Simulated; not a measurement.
# Ir6P6Sr3, a composed functional: a self-consistent calculation at fixed positions

Program: an electronic-structure code (development build), plane waves with its own PAW datasets. The cell is a known structure type with other elements put in, at an estimated volume. It was generated, and needn't be a real material.

## Input

Lengths are in Å, energies in eV and positions fractional. Keys for the starting density, mixing and convergence are left out.

```yaml
crystal:
  lattice:
    - [6.804986, 0.0, 0.0]
    - [-3.402493, 5.893293, 0.0]
    - [0.0, 0.0, 7.238405]
  atoms:
    - { symbol: Ir, position: [0.135, 0.0, 0.1667] }
    - { symbol: Ir, position: [0.0, 0.135, 0.83337] }
    - { symbol: Ir, position: [0.865, 0.865, 0.50003] }
    - { symbol: Ir, position: [0.5198, 0.0, 0.6667] }
    - { symbol: Ir, position: [0.0, 0.5198, 0.33337] }
    - { symbol: Ir, position: [0.4802, 0.4802, 3.0e-05] }
    - { symbol: P, position: [0.2279, 0.8875, 0.4581] }
    - { symbol: P, position: [0.1125, 0.3404, 0.12477] }
    - { symbol: P, position: [0.6596, 0.7721, 0.79143] }
    - { symbol: P, position: [0.8875, 0.2279, 0.5419] }
    - { symbol: P, position: [0.3404, 0.1125, 0.87523] }
    - { symbol: P, position: [0.7721, 0.6596, 0.20857] }
    - { symbol: Sr, position: [0.6034, 0.0, 0.1667] }
    - { symbol: Sr, position: [0.0, 0.6034, 0.83337] }
    - { symbol: Sr, position: [0.3966, 0.3966, 0.50003] }
kpoints:
  mp_grid: { grid: [3, 3, 3], shift: [0.0, 0.0, 0.0] }
magnetization:
  spin_polarized: false
scf:
  occupations: { method: fermi_dirac }
  lower_state_search: "off"
hamiltonian:
  pseudopotentials: { kind: paw }
  xc: { exchange: { pbe: 0.64, b88: 0.36 }, correlation: pbesol }
basis:
  ecutwfc: 420
```

## Result

- Free energy: -87026.0627 eV per cell, -5801.7375 eV per atom (its zero depends on the PAW datasets)
- Energy extrapolated to zero smearing: -87026.0293 eV per cell
- Valence electrons: 162
- k-points at the start of the run: 8
- Spin: not polarised

Electrons near each atom are the smooth valence density's integral over a sphere (radii in Å: Ir 1.40, P 1.39, Sr 1.40). The spheres may overlap, only waves up to 11 Å⁻¹ are summed, and the values aren't ionic charges.

| Atom | Electrons |
|---|---|
| Ir 1 | 16.12 |
| Ir 2 | 16.12 |
| Ir 3 | 16.12 |
| Ir 4 | 16.24 |
| Ir 5 | 16.24 |
| Ir 6 | 16.24 |
| P 7 | 5.07 |
| P 8 | 5.07 |
| P 9 | 5.07 |
| P 10 | 5.07 |
| P 11 | 5.07 |
| P 12 | 5.07 |
| Sr 13 | 8.09 |
| Sr 14 | 8.09 |
| Sr 15 | 8.09 |

Long-wave Fourier components of the smooth valence density, as its integral over the cell times exp(-iG·r), in electrons:

| h k l | d, Å | Re | Im |
|---|---|---|---|
| 0 1 0 | 5.893 | 17.7 | 0.00 |
| 1 0 0 | 5.893 | 17.7 | 0.00 |
| 1 -1 0 | 5.893 | 17.7 | 0.00 |
| 0 1 1 | 4.570 | -0.56 | 0.96 |
| 0 1 -1 | 4.570 | -14.5 | -25.2 |
| 1 0 1 | 4.570 | -14.5 | -25.2 |
| 1 0 -1 | 4.570 | -0.56 | 0.96 |
| 1 -1 1 | 4.570 | 1.11 | 0.00 |
| 1 -1 -1 | 4.570 | 29.1 | 0.00 |
| 1 1 0 | 3.402 | -9.90 | 5.07 |
| 1 -2 0 | 3.402 | -9.90 | 5.07 |
| 2 -1 0 | 3.402 | -9.90 | -5.07 |
| 0 1 2 | 3.084 | -13.1 | -22.6 |
| 0 1 -2 | 3.084 | -15.2 | 26.3 |

This state isn't known to be the ground state.
